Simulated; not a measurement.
# C2H4, PBE: a self-consistent calculation at fixed positions

Program: an electronic-structure code (development build), plane waves with its own PAW datasets. The system is an isolated atom, molecule or cluster in a periodic box.

## Input

Lengths are in Å, energies in eV and positions fractional. Keys for the starting density, mixing and convergence are left out.

```yaml
crystal:
  lattice:
    - [10.697394, 0.0, 0.0]
    - [0.0, 8.647226, 0.0]
    - [0.0, 0.0, 10.803735]
  atoms:
    - { symbol: C, position: [0.526128041, 0.515330804, 0.55815419] }
    - { symbol: C, position: [0.47487724, 0.502388515, 0.444549794] }
    - { symbol: H, position: [0.627678231, 0.499817501, 0.564289439] }
    - { symbol: H, position: [0.477445499, 0.539404559, 0.631342984] }
    - { symbol: H, position: [0.372321769, 0.510401706, 0.439355999] }
    - { symbol: H, position: [0.530914727, 0.460595441, 0.368657016] }
kpoints:
  mp_grid: { grid: [1, 1, 1], shift: [0.0, 0.0, 0.0] }
magnetization:
  spin_polarized: false
scf:
  occupations: { method: fermi_dirac }
  lower_state_search: "off"
hamiltonian:
  pseudopotentials: { kind: paw }
  xc: pbe
basis:
  ecutwfc: 420
```

## Result

- Free energy: -564.9668 eV per cell, -94.1611 eV per atom (its zero depends on the PAW datasets)
- Energy extrapolated to zero smearing: -564.9668 eV per cell
- Valence electrons: 12
- k-points at the start of the run: 1
- Spin: not polarised

Electrons near each atom are the smooth valence density's integral over a sphere (radii in Å: C 1.06, H 0.66). The spheres may overlap, only waves up to 11 Å⁻¹ are summed, and the values aren't ionic charges.

| Atom | Electrons |
|---|---|
| C 1 | 4.66 |
| C 2 | 4.53 |
| H 3 | 0.86 |
| H 4 | 1.04 |
| H 5 | 0.86 |
| H 6 | 0.88 |

Long-wave Fourier components of the smooth valence density, as its integral over the cell times exp(-iG·r), in electrons:

| h k l | d, Å | Re | Im |
|---|---|---|---|
| 0 0 1 | 10.804 | -10.3 | 0.08 |
| 1 0 0 | 10.697 | -10.9 | 0.07 |
| 0 1 0 | 8.647 | -11.1 | 0.49 |
| 1 0 1 | 7.601 | 8.60 | -0.12 |
| 1 0 -1 | 7.601 | 10.0 | 0.02 |
| 0 1 1 | 6.751 | 9.21 | -0.51 |
| 0 1 -1 | 6.751 | 9.94 | -0.37 |
| 1 1 0 | 6.725 | 10.1 | -0.52 |
| 1 -1 0 | 6.725 | 10.0 | 0.38 |
| 1 1 1 | 5.709 | -7.64 | 0.46 |
| 1 1 -1 | 5.709 | -9.70 | 0.42 |
| 1 -1 1 | 5.709 | -8.32 | -0.25 |
| 1 -1 -1 | 5.709 | -8.93 | -0.46 |
| 0 0 2 | 5.402 | 6.30 | -0.12 |

This state isn't known to be the ground state.
